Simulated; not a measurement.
# Br4Rb2I2Pd, a composed functional: a self-consistent calculation at fixed positions

Program: an electronic-structure code (development build), plane waves with its own PAW datasets. The cell is strained, with displaced atoms. It was generated, and needn't be a real material.

## Input

Lengths are in Å, energies in eV and positions fractional. Keys for the starting density, mixing and convergence are left out.

```yaml
crystal:
  lattice:
    - [-4.190141, 4.194048, 4.497116]
    - [4.18196, -4.149012, 4.447514]
    - [4.137131, 4.096002, -4.45514]
  atoms:
    - { symbol: Br, position: [0.194019, 0.201161, 0.389758] }
    - { symbol: Br, position: [0.197284, 0.759632, 0.969305] }
    - { symbol: Br, position: [0.819988, 0.790215, 0.60559] }
    - { symbol: Br, position: [0.7834, 0.215737, 0.996881] }
    - { symbol: Rb, position: [0.217911, 0.769746, 0.551634] }
    - { symbol: Rb, position: [0.755038, 0.270215, 0.507792] }
    - { symbol: I, position: [0.307725, 0.362359, 0.01893] }
    - { symbol: I, position: [0.635888, 0.679467, 0.967232] }
    - { symbol: Pd, position: [0.980463, 0.003629, 0.950707] }
kpoints:
  mp_grid: { grid: [2, 2, 2], shift: [0, 0, 0] }
magnetization:
  spin_polarized: false
scf:
  occupations: { method: methfessel_paxton, width: 0.0124 }
hamiltonian:
  pseudopotentials: { kind: paw }
  xc:
    exchange: pbe
    correlation: pbe
    exx: { coeff: 0.118, omega: 0.23 }
basis:
  ecutwfc: 420
```

## Result

The hybrid ran on the mesh above. Its free energy and density were then corrected to a 3×3×3 mesh, by adding the change that a PBE run showed between the two meshes.

- Free energy: -39683.5613 eV per cell, -4409.2846 eV per atom (its zero depends on the PAW datasets)
- Valence electrons: 98
- k-points at the start of the run: 8
- Spin: not polarised

Electrons near each atom are the smooth valence density's integral over a sphere (radii in Å: Br 1.40, Rb 1.40, I 1.40, Pd 1.40). The spheres may overlap, only waves up to 11 Å⁻¹ are summed, and the values aren't ionic charges.

| Atom | Electrons |
|---|---|
| Br 1 | 6.07 |
| Br 2 | 6.04 |
| Br 3 | 6.63 |
| Br 4 | 6.09 |
| Rb 5 | 7.46 |
| Rb 6 | 7.44 |
| I 7 | 15.00 |
| I 8 | 14.99 |
| Pd 9 | 17.64 |

Long-wave Fourier components of the smooth valence density, as its integral over the cell times exp(-iG·r), in electrons:

| h k l | d, Å | Re | Im |
|---|---|---|---|
| 1 0 0 | 6.111 | 10.0 | -0.65 |
| 1 0 -1 | 6.097 | 6.70 | -5.56 |
| 0 1 0 | 6.086 | 4.76 | 1.94 |
| 0 1 -1 | 6.049 | 12.4 | -2.94 |
| 1 -1 0 | 5.910 | 30.6 | 7.60 |
| 0 0 1 | 5.835 | 32.5 | 9.67 |
| 1 1 -1 | 4.472 | 6.15 | -4.81 |
| 1 -1 -1 | 4.159 | 31.9 | 10.2 |
| 1 -1 1 | 4.145 | 33.3 | 14.6 |
| 2 0 -1 | 3.581 | 9.03 | -2.74 |
| 1 1 0 | 3.560 | 14.1 | 1.56 |
| 0 2 -1 | 3.552 | 10.3 | -1.37 |
| 1 1 -2 | 3.539 | 5.24 | -3.06 |
| 2 -1 -1 | 3.455 | 6.14 | -2.05 |

This state isn't known to be the ground state.
